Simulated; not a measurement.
# V4Ru4, r2SCAN: a self-consistent calculation at fixed positions

Program: an electronic-structure code (development build), plane waves with its own PAW datasets. The cell is a crystal's, with a point defect. It was generated, and needn't be a real material.

## Input

Lengths are in Å, energies in eV and positions fractional. Keys for the starting density, mixing and convergence are left out.

```yaml
crystal:
  lattice:
    - [2.951433, -0.001339, -3.109308]
    - [-0.016072, 5.879235, -0.012614]
    - [2.97678, -0.014733, 3.133178]
  atoms:
    - { symbol: V, position: [0.005484, 0.250329, 0.496012] }
    - { symbol: V, position: [0.006933, 0.750319, 0.511018] }
    - { symbol: V, position: [0.493509, 0.249393, 0.011288] }
    - { symbol: Ru, position: [0.508879, 0.753473, 0.001661] }
    - { symbol: Ru, position: [0.999259, 0.009848, 0.986959] }
    - { symbol: Ru, position: [0.998486, 0.499506, 0.01466] }
    - { symbol: V, position: [0.491906, 0.00214, 0.507679] }
    - { symbol: Ru, position: [0.497424, 0.505426, 0.501101] }
kpoints:
  mp_grid: { grid: [4, 3, 4], shift: [0.0, 0.5, 0.5] }
magnetization:
  spin_polarized: false
scf:
  occupations: { method: fermi_dirac }
  lower_state_search: "off"
hamiltonian:
  pseudopotentials: { kind: paw }
  xc: r2scan
basis:
  ecutwfc: 500
```

## Result

- Free energy: -35232.1593 eV per cell, -4404.0199 eV per atom (its zero depends on the PAW datasets)
- Energy extrapolated to zero smearing: -35231.9802 eV per cell
- Valence electrons: 116
- k-points at the start of the run: 24
- Spin: not polarised

Electrons near each atom are the smooth valence density's integral over a sphere (radii in Å: V 1.40, Ru 1.40). The spheres may overlap, only waves up to 11 Å⁻¹ are summed, and the values aren't ionic charges.

| Atom | Electrons |
|---|---|
| V 1 | 12.51 |
| V 2 | 12.48 |
| V 3 | 12.52 |
| Ru 4 | 15.42 |
| Ru 5 | 15.42 |
| Ru 6 | 15.40 |
| V 7 | 12.50 |
| Ru 8 | 15.39 |

Long-wave Fourier components of the smooth valence density, as its integral over the cell times exp(-iG·r), in electrons:

| h k l | d, Å | Re | Im |
|---|---|---|---|
| 0 1 0 | 5.879 | -2.12 | 1.89 |
| 0 0 1 | 4.316 | 4.09 | 0.05 |
| 1 0 0 | 4.281 | -0.01 | -1.09 |
| 0 1 -1 | 3.491 | 3.29 | -1.51 |
| 0 1 1 | 3.468 | 0.56 | 3.03 |
| 1 -1 0 | 3.462 | 2.26 | 2.29 |
| 1 1 0 | 3.459 | 0.47 | -2.96 |
| 1 0 -1 | 3.121 | 2.86 | 1.13 |
| 1 0 1 | 2.964 | 2.62 | 2.06 |
| 0 2 0 | 2.940 | 2.48 | -1.54 |
| 1 1 -1 | 2.762 | -2.01 | -2.59 |
| 1 -1 -1 | 2.752 | -0.72 | 0.54 |
| 1 -1 1 | 2.652 | -0.16 | 2.71 |
| 1 1 1 | 2.641 | -2.28 | 0.10 |

This state isn't known to be the ground state.
